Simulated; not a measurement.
# Fe2Ni4O8, PBE +U: a self-consistent calculation at fixed positions

Program: an electronic-structure code (development build), plane waves with its own PAW datasets. The cell is a known structure type with other elements put in, at an estimated volume. It was generated, and needn't be a real material.

## Input

Lengths are in Å, energies in eV and positions fractional. Keys for the starting density, mixing and convergence are left out.

```yaml
crystal:
  lattice:
    - [0.0, 4.17404761, 4.17404761]
    - [4.17404761, 0.0, 4.17404761]
    - [4.17404761, 4.17404761, 0.0]
  atoms:
    - { symbol: Fe, position: [0.0, 0.0, 0.0] }
    - { symbol: Fe, position: [0.25, 0.25, 0.25] }
    - { symbol: Ni, position: [0.625, 0.625, 0.625] }
    - { symbol: Ni, position: [0.125, 0.625, 0.625] }
    - { symbol: Ni, position: [0.625, 0.625, 0.125] }
    - { symbol: Ni, position: [0.625, 0.125, 0.625] }
    - { symbol: O, position: [0.389, 0.389, 0.389] }
    - { symbol: O, position: [0.417, 0.861, 0.861] }
    - { symbol: O, position: [0.389, 0.389, 0.833] }
    - { symbol: O, position: [0.861, 0.417, 0.861] }
    - { symbol: O, position: [0.833, 0.389, 0.389] }
    - { symbol: O, position: [0.861, 0.861, 0.861] }
    - { symbol: O, position: [0.389, 0.833, 0.389] }
    - { symbol: O, position: [0.861, 0.861, 0.417] }
kpoints:
  mp_grid: { grid: [4, 4, 4], shift: [0.0, 0.0, 0.0] }
magnetization:
  spin_polarized: true
scf:
  occupations: { method: fermi_dirac }
hamiltonian:
  pseudopotentials: { kind: paw }
  xc: pbe
  hubbard:
    projectors: all-electron-ortho-atomic
    sites:
      - { species: Fe, l: d, u_eff: 5.6 }
      - { species: Ni, l: d, u_eff: 5.5 }
basis:
  ecutwfc: 420
```

## Result

- Free energy: -36841.0623 eV per cell, -2631.5045 eV per atom (its zero depends on the PAW datasets)
- Energy extrapolated to zero smearing: -36840.9883 eV per cell
- Valence electrons: 152
- k-points at the start of the run: 8
- Spin: collinear
- Total spin moment of the cell: about -4.0 μB

Electrons near each atom are the smooth valence density's integral over a sphere (radii in Å: Fe 1.40, Ni 1.38, O 0.95). The spheres may overlap, only waves up to 11 Å⁻¹ are summed, and the values aren't ionic charges. The spin moments are the program's own, from other spheres that don't overlap.

| Atom | Electrons | Spin moment, μB |
|---|---|---|
| Fe 1 | 15.26 | -3.81 |
| Fe 2 | 15.26 | -3.81 |
| Ni 3 | 18.20 | 1.41 |
| Ni 4 | 18.20 | 1.41 |
| Ni 5 | 18.20 | 1.41 |
| Ni 6 | 18.20 | 1.41 |
| O 7 | 5.69 | -0.16 |
| O 8 | 5.69 | -0.16 |
| O 9 | 5.69 | -0.16 |
| O 10 | 5.69 | -0.16 |
| O 11 | 5.69 | -0.16 |
| O 12 | 5.69 | -0.16 |
| O 13 | 5.69 | -0.16 |
| O 14 | 5.69 | -0.16 |

Long-wave Fourier components of the smooth valence density, as its integral over the cell times exp(-iG·r), in electrons:

| h k l | d, Å | Re | Im |
|---|---|---|---|
| 0 0 1 | 4.820 | -12.8 | 12.8 |
| 0 1 0 | 4.820 | -12.8 | 12.8 |
| 1 0 0 | 4.820 | -12.8 | 12.8 |
| 1 1 1 | 4.820 | -12.8 | -12.8 |
| 0 1 -1 | 2.951 | 23.1 | 0.00 |
| 1 0 -1 | 2.951 | 23.1 | 0.00 |
| 1 1 2 | 2.951 | 23.1 | 0.00 |
| 1 2 1 | 2.951 | 23.1 | 0.00 |
| 1 -1 0 | 2.951 | 23.1 | 0.00 |
| 2 1 1 | 2.951 | 23.1 | 0.00 |
| 0 1 2 | 2.517 | 26.4 | 26.4 |
| 0 2 1 | 2.517 | 26.4 | 26.4 |
| 1 0 2 | 2.517 | 26.4 | 26.4 |
| 1 1 -1 | 2.517 | 26.4 | -26.4 |

This state isn't known to be the ground state.
